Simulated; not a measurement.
# V2P2Li2, r2SCAN: a self-consistent calculation at fixed positions

Program: an electronic-structure code (development build), plane waves with its own PAW datasets. The cell is a known structure type with other elements put in, then strained and with its atoms displaced. It was generated, and needn't be a real material.

## Input

Lengths are in Å, energies in eV and positions fractional. Keys for the starting density, mixing and convergence are left out.

```yaml
crystal:
  lattice:
    - [4.101954, 0.033959, 0.037459]
    - [0.033959, 4.147094, -0.026395]
    - [0.053991, -0.038043, 5.875097]
  atoms:
    - { symbol: V, position: [0.999376, 0.007142, 0.004108] }
    - { symbol: V, position: [0.492809, 0.496825, 0.003727] }
    - { symbol: P, position: [0.993478, 0.510187, 0.765723] }
    - { symbol: P, position: [0.493724, 0.99626, 0.232832] }
    - { symbol: Li, position: [0.008262, 0.001651, 0.505358] }
    - { symbol: Li, position: [0.491981, 0.493424, 0.496977] }
kpoints:
  mp_grid: { grid: [5, 4, 3], shift: [0.0, 0.0, 0.0] }
magnetization:
  spin_polarized: false
scf:
  occupations: { method: fermi_dirac }
  lower_state_search: "off"
hamiltonian:
  pseudopotentials: { kind: paw }
  xc: r2scan
basis:
  ecutwfc: 500
```

## Result

- Free energy: -7766.1532 eV per cell, -1294.3589 eV per atom (its zero depends on the PAW datasets)
- Energy extrapolated to zero smearing: -7766.0558 eV per cell
- Valence electrons: 42
- k-points at the start of the run: 31
- Spin: not polarised

Electrons near each atom are the smooth valence density's integral over a sphere (radii in Å: V 1.40, P 1.39, Li 1.40). The spheres may overlap, only waves up to 11 Å⁻¹ are summed, and the values aren't ionic charges.

| Atom | Electrons |
|---|---|
| V 1 | 12.14 |
| V 2 | 12.14 |
| P 3 | 4.74 |
| P 4 | 4.78 |
| Li 5 | 2.79 |
| Li 6 | 2.79 |

Long-wave Fourier components of the smooth valence density, as its integral over the cell times exp(-iG·r), in electrons:

| h k l | d, Å | Re | Im |
|---|---|---|---|
| 0 0 1 | 5.874 | 18.5 | -0.52 |
| 0 1 0 | 4.146 | -0.01 | -0.51 |
| 1 0 0 | 4.101 | 0.01 | -0.65 |
| 0 1 -1 | 3.409 | 0.13 | 4.05 |
| 1 0 1 | 3.392 | -0.21 | 4.48 |
| 0 1 1 | 3.367 | -0.09 | -4.89 |
| 1 0 -1 | 3.334 | 0.17 | -4.67 |
| 1 1 0 | 2.940 | 16.4 | 0.18 |
| 0 0 2 | 2.937 | 16.6 | -0.90 |
| 1 -1 0 | 2.892 | 16.4 | 0.32 |
| 1 1 1 | 2.634 | 11.2 | -0.22 |
| 1 1 -1 | 2.625 | 11.3 | 0.47 |
| 1 -1 1 | 2.618 | 11.3 | 0.26 |
| 1 -1 -1 | 2.572 | 10.9 | 0.91 |

This state isn't known to be the ground state.
